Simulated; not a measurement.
# Mg4O6, a composed functional: a self-consistent calculation at fixed positions

Program: an electronic-structure code (development build), plane waves with its own PAW datasets. The cell is a known structure type with other elements put in, then strained and with its atoms displaced. It was generated, and needn't be a real material.

## Input

Lengths are in Å, energies in eV and positions fractional. Keys for the starting density, mixing and convergence are left out.

```yaml
crystal:
  lattice:
    - [4.917705, -0.039042, -0.020589]
    - [-2.488995, 1.472956, 4.58297]
    - [2.492664, -4.378394, -0.010745]
  atoms:
    - { symbol: Mg, position: [0.345305, 0.061812, 0.359908] }
    - { symbol: Mg, position: [0.64218, 0.935687, 0.641032] }
    - { symbol: Mg, position: [0.147197, 0.432533, 0.147986] }
    - { symbol: Mg, position: [0.862931, 0.571806, 0.854607] }
    - { symbol: O, position: [0.568891, 0.733783, 0.22373] }
    - { symbol: O, position: [0.235206, 0.740562, 0.952458] }
    - { symbol: O, position: [0.948627, 0.737607, 0.564079] }
    - { symbol: O, position: [0.439349, 0.263359, 0.775391] }
    - { symbol: O, position: [0.770689, 0.262278, 0.049527] }
    - { symbol: O, position: [0.048765, 0.251279, 0.424685] }
kpoints:
  mp_grid: { grid: [5, 4, 4], shift: [0.5, 0.5, 0.0] }
magnetization:
  spin_polarized: false
scf:
  occupations: { method: gaussian, width: 0.0528 }
  lower_state_search: "off"
hamiltonian:
  pseudopotentials: { kind: paw }
  xc: { exchange: { pbe: 0.8, slater: 0.2 }, correlation: pbe }
total_charge: 1
basis:
  ecutwfc: 420
```

## Result

- Free energy: -11053.1761 eV per cell, -1105.3176 eV per atom (its zero depends on the PAW datasets)
- Energy extrapolated to zero smearing: -11053.1636 eV per cell
- Valence electrons: 75
- k-points at the start of the run: 40
- Spin: not polarised

Electrons near each atom are the smooth valence density's integral over a sphere (radii in Å: Mg 1.40, O 0.95). The spheres may overlap, only waves up to 11 Å⁻¹ are summed, and the values aren't ionic charges.

| Atom | Electrons |
|---|---|
| Mg 1 | 9.70 |
| Mg 2 | 9.74 |
| Mg 3 | 10.80 |
| Mg 4 | 10.77 |
| O 5 | 5.54 |
| O 6 | 5.54 |
| O 7 | 5.53 |
| O 8 | 5.53 |
| O 9 | 5.51 |
| O 10 | 5.54 |

Long-wave Fourier components of the smooth valence density, as its integral over the cell times exp(-iG·r), in electrons:

| h k l | d, Å | Re | Im |
|---|---|---|---|
| 0 1 0 | 4.572 | -1.95 | 0.32 |
| 0 0 1 | 4.154 | 1.74 | -0.44 |
| 1 -1 1 | 4.122 | 2.30 | -0.69 |
| 1 0 0 | 4.055 | 2.04 | -0.40 |
| 0 1 -1 | 3.679 | -10.7 | -0.09 |
| 1 0 1 | 3.638 | -10.9 | -0.59 |
| 1 -1 0 | 3.627 | -9.79 | -0.18 |
| 0 1 1 | 2.695 | -22.3 | 0.14 |
| 1 -2 1 | 2.694 | -21.6 | -0.14 |
| 1 1 0 | 2.661 | -21.1 | -0.30 |
| 1 -1 2 | 2.519 | 14.4 | -0.14 |
| 1 0 -1 | 2.485 | 14.9 | 0.53 |
| 2 -1 1 | 2.459 | 15.9 | 0.57 |
| 0 2 -1 | 2.322 | -2.24 | 0.37 |

This state isn't known to be the ground state.
